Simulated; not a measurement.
# Ti3B3Ge3, r2SCAN: a self-consistent calculation at fixed positions

Program: an electronic-structure code (development build), plane waves with its own PAW datasets. The cell is a known structure type with other elements put in, then strained and with its atoms displaced. It was generated, and needn't be a real material.

## Input

Lengths are in Å, energies in eV and positions fractional. Keys for the starting density, mixing and convergence are left out.

```yaml
crystal:
  lattice:
    - [6.215132, 0.007597, 0.01748]
    - [-3.100987, 5.383724, -0.0035]
    - [0.009705, 0.00336, 3.44425]
  atoms:
    - { symbol: Ti, position: [0.585432, 0.007785, 0.508106] }
    - { symbol: Ti, position: [0.431974, 0.424429, 0.471531] }
    - { symbol: Ti, position: [0.008719, 0.593144, 0.501883] }
    - { symbol: B, position: [0.262689, 0.014794, 0.977789] }
    - { symbol: B, position: [0.757946, 0.744399, 0.025846] }
    - { symbol: B, position: [0.014305, 0.279331, 0.980074] }
    - { symbol: Ge, position: [0.349975, 0.686035, 0.989732] }
    - { symbol: Ge, position: [0.684175, 0.314971, 0.994479] }
    - { symbol: Ge, position: [0.989014, 0.985349, 0.492288] }
kpoints:
  mp_grid: { grid: [4, 4, 5], shift: [0.0, 0.5, 0.0] }
magnetization:
  spin_polarized: false
scf:
  occupations: { method: fermi_dirac }
  lower_state_search: "off"
hamiltonian:
  pseudopotentials: { kind: paw }
  xc: r2scan
basis:
  ecutwfc: 500
```

## Result

- Free energy: -20888.2414 eV per cell, -2320.9157 eV per atom (its zero depends on the PAW datasets)
- Energy extrapolated to zero smearing: -20888.1335 eV per cell
- Valence electrons: 87
- k-points at the start of the run: 40
- Spin: not polarised

Electrons near each atom are the smooth valence density's integral over a sphere (radii in Å: Ti 1.40, B 1.15, Ge 1.40). The spheres may overlap, only waves up to 11 Å⁻¹ are summed, and the values aren't ionic charges.

| Atom | Electrons |
|---|---|
| Ti 1 | 11.27 |
| Ti 2 | 10.98 |
| Ti 3 | 11.18 |
| B 4 | 2.56 |
| B 5 | 2.60 |
| B 6 | 2.57 |
| Ge 7 | 13.55 |
| Ge 8 | 13.65 |
| Ge 9 | 13.33 |

Long-wave Fourier components of the smooth valence density, as its integral over the cell times exp(-iG·r), in electrons:

| h k l | d, Å | Re | Im |
|---|---|---|---|
| 1 0 0 | 5.389 | -5.44 | 2.39 |
| 0 1 0 | 5.388 | -2.95 | 1.44 |
| 1 -1 0 | 5.378 | -7.84 | 0.19 |
| 0 0 1 | 3.444 | -8.93 | -0.24 |
| 1 1 0 | 3.113 | 19.6 | 11.2 |
| 2 -1 0 | 3.107 | 18.2 | -13.4 |
| 1 -2 0 | 3.107 | 17.6 | 7.35 |
| 1 0 1 | 2.910 | -12.4 | 0.02 |
| 1 -1 1 | 2.905 | -14.7 | -1.03 |
| 0 1 1 | 2.904 | -11.4 | -0.59 |
| 0 1 -1 | 2.899 | -10.5 | -2.14 |
| 1 -1 -1 | 2.895 | -13.7 | 4.83 |
| 1 0 -1 | 2.894 | -12.2 | -0.21 |
| 2 0 0 | 2.695 | 13.1 | 1.73 |

This state isn't known to be the ground state.
